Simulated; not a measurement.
# Eu2P2Mn2Se2, a composed functional: a self-consistent calculation at fixed positions

Program: an electronic-structure code (development build), plane waves with its own PAW datasets. The cell is a known structure type with other elements put in, then strained and with its atoms displaced. It was generated, and needn't be a real material.

## Input

Lengths are in Å, energies in eV and positions fractional. Keys for the starting density, mixing and convergence are left out.

```yaml
crystal:
  lattice:
    - [4.254947, -0.007759, -0.021264]
    - [-0.007759, 4.185033, 0.063389]
    - [-0.046858, 0.139683, 9.138974]
  atoms:
    - { symbol: Eu, position: [0.494766, 0.994547, 0.3172] }
    - { symbol: Eu, position: [0.917769, 0.542051, 0.654701] }
    - { symbol: P, position: [0.944692, 0.503665, 0.15235] }
    - { symbol: P, position: [0.557458, 0.014096, 0.840127] }
    - { symbol: Mn, position: [0.968492, 0.96786, 0.993415] }
    - { symbol: Mn, position: [0.480026, 0.463958, 0.987362] }
    - { symbol: Se, position: [0.459123, 0.539267, 0.486773] }
    - { symbol: Se, position: [0.057647, 0.04247, 0.507372] }
kpoints:
  mp_grid: { grid: [4, 4, 2], shift: [0.5, 0.0, 0.0] }
magnetization:
  spin_polarized: false
scf:
  occupations: { method: fermi_dirac }
  lower_state_search: standard
hamiltonian:
  pseudopotentials: { kind: paw }
  xc: { exchange: r2scan, correlation: pbesol }
basis:
  ecutwfc: 500
```

## Result

- Free energy: -37877.6342 eV per cell, -4734.7043 eV per atom (its zero depends on the PAW datasets)
- Energy extrapolated to zero smearing: -37877.5026 eV per cell
- Valence electrons: 106
- k-points at the start of the run: 16
- Spin: not polarised

Electrons near each atom are the smooth valence density's integral over a sphere (radii in Å: Eu 1.40, P 1.39, Mn 1.40, Se 1.40). The spheres may overlap, only waves up to 11 Å⁻¹ are summed, and the values aren't ionic charges.

| Atom | Electrons |
|---|---|
| Eu 1 | 14.92 |
| Eu 2 | 15.04 |
| P 3 | 4.49 |
| P 4 | 4.62 |
| Mn 5 | 14.39 |
| Mn 6 | 14.26 |
| Se 7 | 15.66 |
| Se 8 | 15.58 |

Long-wave Fourier components of the smooth valence density, as its integral over the cell times exp(-iG·r), in electrons:

| h k l | d, Å | Re | Im |
|---|---|---|---|
| 0 0 1 | 9.136 | -12.2 | -0.06 |
| 0 0 2 | 4.568 | 36.1 | 1.55 |
| 1 0 0 | 4.255 | -2.14 | 0.86 |
| 0 1 0 | 4.184 | 0.39 | 2.88 |
| 1 0 -1 | 3.872 | 4.62 | -9.27 |
| 0 1 1 | 3.848 | 0.20 | -16.1 |
| 1 0 1 | 3.842 | -5.75 | 22.1 |
| 0 1 -1 | 3.761 | 2.91 | 11.9 |
| 0 1 2 | 3.133 | -1.23 | 14.9 |
| 1 0 -2 | 3.129 | -1.67 | 14.5 |
| 1 0 2 | 3.098 | 8.24 | -30.3 |
| 0 0 3 | 3.045 | 14.1 | 7.41 |
| 0 1 -2 | 3.039 | -4.75 | -17.4 |
| 1 -1 0 | 2.988 | 21.5 | -3.76 |

This state isn't known to be the ground state.
